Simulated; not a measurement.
# Ge4N4O2, a composed functional: a self-consistent calculation at fixed positions

Program: an electronic-structure code (development build), plane waves with its own PAW datasets. The cell is a known structure type with other elements put in, at an estimated volume, with no exact symmetry. It was generated, and needn't be a real material.

## Input

Lengths are in Å, energies in eV and positions fractional. Keys for the starting density, mixing and convergence are left out.

```yaml
crystal:
  lattice:
    - [4.62943405, 2.88826992, -0.11261254]
    - [4.60409786, -2.847232, -0.01284095]
    - [0.06873889, 0.08854792, -5.26513252]
  atoms:
    - { symbol: Ge, position: [0.353199, 0.016669, 0.703045] }
    - { symbol: Ge, position: [0.678133, 0.000949, 0.183399] }
    - { symbol: Ge, position: [0.968511, 0.68808, 0.670375] }
    - { symbol: Ge, position: [0.01164, 0.316685, 0.132494] }
    - { symbol: "N", position: [0.329596, 0.041714, 0.328123] }
    - { symbol: "N", position: [0.675055, 0.947033, 0.856969] }
    - { symbol: "N", position: [0.897919, 0.656836, 0.311092] }
    - { symbol: "N", position: [0.046006, 0.345997, 0.862023] }
    - { symbol: O, position: [0.257496, 0.696351, 0.769686] }
    - { symbol: O, position: [0.719791, 0.236275, 0.26491] }
kpoints:
  mp_grid: { grid: [4, 4, 4], shift: [0.0, 0.5, 0.0] }
magnetization:
  spin_polarized: false
scf:
  occupations: { method: fermi_dirac }
  lower_state_search: "off"
hamiltonian:
  pseudopotentials: { kind: paw }
  xc: { exchange: b88, correlation: lyp }
basis:
  ecutwfc: 420
```

## Result

- Free energy: -19893.5469 eV per cell, -1989.3547 eV per atom (its zero depends on the PAW datasets)
- Energy extrapolated to zero smearing: -19893.5468 eV per cell
- Valence electrons: 88
- k-points at the start of the run: 32
- Spin: not polarised

Electrons near each atom are the smooth valence density's integral over a sphere (radii in Å: Ge 1.40, N 1.02, O 0.95). The spheres may overlap, only waves up to 11 Å⁻¹ are summed, and the values aren't ionic charges.

| Atom | Electrons |
|---|---|
| Ge 1 | 13.46 |
| Ge 2 | 15.88 |
| Ge 3 | 14.18 |
| Ge 4 | 14.96 |
| N 5 | 4.86 |
| N 6 | 5.22 |
| N 7 | 5.01 |
| N 8 | 5.55 |
| O 9 | 5.73 |
| O 10 | 6.09 |

Long-wave Fourier components of the smooth valence density, as the integral over the cell of the density times exp(-iG·r), in electrons:

| h k l | d, Å | Re | Im |
|---|---|---|---|
| 0 0 1 | 5.261 | 5.69 | 0.79 |
| 1 0 0 | 4.888 | 13.2 | 3.96 |
| 0 1 0 | 4.852 | 16.0 | -1.06 |
| 1 1 0 | 4.615 | -27.6 | 3.03 |
| 1 0 1 | 3.660 | 24.4 | 6.26 |
| 0 1 -1 | 3.594 | 20.1 | -9.59 |
| 0 1 1 | 3.541 | -20.2 | -13.7 |
| 1 1 1 | 3.516 | -1.40 | -6.07 |
| 1 0 -1 | 3.507 | -17.6 | 5.37 |
| 1 1 -1 | 3.425 | -1.16 | -0.36 |
| 1 -1 0 | 2.866 | -24.5 | 1.25 |
| 2 1 0 | 2.720 | -27.3 | -1.95 |
| 1 2 0 | 2.702 | -27.3 | 1.20 |
| 0 0 2 | 2.631 | -32.2 | -14.9 |

This state isn't known to be the ground state.
